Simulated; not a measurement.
# Ag2Sb2Li4, a composed functional: a self-consistent calculation at fixed positions

Program: an electronic-structure code (development build), plane waves with its own PAW datasets. The cell is a known structure type with other elements put in, at an estimated volume, with no exact symmetry. It was generated, and needn't be a real material.

## Input

Lengths are in Å, energies in eV and positions fractional. Keys for the starting density, mixing and convergence are left out.

```yaml
crystal:
  lattice:
    - [-3.24731167, 6.59503015, 3.43629595]
    - [3.27860684, 0.04516991, 3.3772523]
    - [3.36940176, 3.38137312, -0.045625]
  atoms:
    - { symbol: Ag, position: [0.432753, 0.180934, 0.628819] }
    - { symbol: Ag, position: [0.89626, 0.72212, 0.749781] }
    - { symbol: Sb, position: [0.974276, 0.948346, 0.02415] }
    - { symbol: Sb, position: [0.47627, 0.441033, 0.992709] }
    - { symbol: Li, position: [0.114163, 0.412843, 0.283426] }
    - { symbol: Li, position: [0.660322, 0.931517, 0.221777] }
    - { symbol: Li, position: [0.265543, 0.69832, 0.606871] }
    - { symbol: Li, position: [0.731003, 0.235813, 0.4671] }
kpoints:
  mp_grid: { grid: [3, 5, 5], shift: [0.0, 0.0, 0.0] }
magnetization:
  spin_polarized: false
scf:
  occupations: { method: fermi_dirac }
  lower_state_search: "off"
hamiltonian:
  pseudopotentials: { kind: paw }
  xc: { exchange: { slater: 0.84, rpbe: 0.16 }, correlation: pbe }
basis:
  ecutwfc: 420
```

## Result

- Free energy: -28298.1367 eV per cell, -3537.2671 eV per atom (its zero depends on the PAW datasets)
- Energy extrapolated to zero smearing: -28298.1285 eV per cell
- Valence electrons: 80
- k-points at the start of the run: 38
- Spin: not polarised

Electrons near each atom are the smooth valence density's integral over a sphere (radii in Å: Ag 1.40, Sb 1.40, Li 1.40). The spheres may overlap, only waves up to 11 Å⁻¹ are summed, and the values aren't ionic charges.

| Atom | Electrons |
|---|---|
| Ag 1 | 18.18 |
| Ag 2 | 18.26 |
| Sb 3 | 13.40 |
| Sb 4 | 13.22 |
| Li 5 | 2.70 |
| Li 6 | 2.87 |
| Li 7 | 2.66 |
| Li 8 | 2.84 |

Long-wave Fourier components of the smooth valence density, as the integral over the cell of the density times exp(-iG·r), in electrons:

| h k l | d, Å | Re | Im |
|---|---|---|---|
| 1 0 0 | 7.701 | -2.08 | 4.17 |
| 1 0 1 | 4.069 | 7.09 | 3.87 |
| 0 1 0 | 4.064 | 3.54 | 0.34 |
| 0 1 1 | 4.019 | -9.26 | 9.07 |
| 0 0 1 | 3.947 | 7.54 | 21.1 |
| 1 1 1 | 3.877 | 7.73 | -12.3 |
| 2 0 0 | 3.850 | 29.1 | 27.5 |
| 1 -1 0 | 3.806 | 22.4 | -26.6 |
| 1 1 0 | 3.414 | -2.95 | 30.1 |
| 2 0 1 | 3.327 | -8.80 | 8.00 |
| 1 -1 -1 | 3.314 | -2.54 | -0.14 |
| 1 0 -1 | 3.136 | 9.81 | 4.44 |
| 2 1 1 | 3.088 | -4.12 | -2.41 |
| 2 -1 0 | 2.998 | 6.88 | 7.05 |

This state isn't known to be the ground state.
